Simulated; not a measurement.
# Se3Ti3Sb3, PBE: a self-consistent calculation at fixed positions

Program: an electronic-structure code (development build), plane waves with its own PAW datasets. The cell is a known structure type with other elements put in, then strained and with its atoms displaced. It was generated, and needn't be a real material.

## Input

Lengths are in Å, energies in eV and positions fractional. Keys for the starting density, mixing and convergence are left out.

```yaml
crystal:
  lattice:
    - [7.654884, 0.215719, -0.01848]
    - [-3.640624, 6.466904, 0.259285]
    - [-0.010355, 0.16178, 4.330238]
  atoms:
    - { symbol: Se, position: [0.258135, 0.986146, 0.483866] }
    - { symbol: Se, position: [0.750422, 0.736259, 0.493825] }
    - { symbol: Se, position: [2.0e-05, 0.266979, 0.495527] }
    - { symbol: Ti, position: [0.569906, 0.975722, 0.959314] }
    - { symbol: Ti, position: [0.427582, 0.387682, 0.049952] }
    - { symbol: Ti, position: [0.000861, 0.592491, 0.983854] }
    - { symbol: Sb, position: [0.330319, 0.659087, 0.399792] }
    - { symbol: Sb, position: [0.67519, 0.373409, 0.536952] }
    - { symbol: Sb, position: [0.986615, 0.994503, 0.979128] }
kpoints:
  mp_grid: { grid: [3, 3, 4], shift: [0.0, 0.0, 0.0] }
magnetization:
  spin_polarized: false
scf:
  occupations: { method: fermi_dirac }
  lower_state_search: "off"
hamiltonian:
  pseudopotentials: { kind: paw }
  xc: pbe
basis:
  ecutwfc: 420
```

## Result

- Free energy: -43356.6702 eV per cell, -4817.4078 eV per atom (its zero depends on the PAW datasets)
- Energy extrapolated to zero smearing: -43356.4774 eV per cell
- Valence electrons: 129
- k-points at the start of the run: 19
- Spin: not polarised

Electrons near each atom are the smooth valence density's integral over a sphere (radii in Å: Se 1.40, Ti 1.40, Sb 1.40). The spheres may overlap, only waves up to 11 Å⁻¹ are summed, and the values aren't ionic charges.

| Atom | Electrons |
|---|---|
| Se 1 | 14.88 |
| Se 2 | 15.03 |
| Se 3 | 14.90 |
| Ti 4 | 10.46 |
| Ti 5 | 10.50 |
| Ti 6 | 10.47 |
| Sb 7 | 13.13 |
| Sb 8 | 13.21 |
| Sb 9 | 13.04 |

Long-wave Fourier components of the smooth valence density, as its integral over the cell times exp(-iG·r), in electrons:

| h k l | d, Å | Re | Im |
|---|---|---|---|
| 1 0 0 | 6.774 | 6.18 | 1.09 |
| 0 1 0 | 6.553 | 2.13 | 3.96 |
| 1 -1 0 | 6.446 | 6.25 | -3.94 |
| 0 0 1 | 4.321 | -21.5 | -4.42 |
| 1 1 0 | 3.889 | 6.08 | -12.2 |
| 2 -1 0 | 3.823 | 7.88 | 16.3 |
| 0 1 1 | 3.739 | 11.7 | 5.40 |
| 1 -2 0 | 3.703 | 5.59 | -2.54 |
| 1 0 1 | 3.697 | -9.34 | 3.29 |
| 1 -1 -1 | 3.664 | -3.06 | 3.41 |
| 1 0 -1 | 3.591 | 11.2 | -5.05 |
| 1 -1 1 | 3.518 | 7.17 | -0.14 |
| 0 1 -1 | 3.488 | 2.30 | -4.88 |
| 2 0 0 | 3.387 | 4.85 | 3.39 |

This state isn't known to be the ground state.
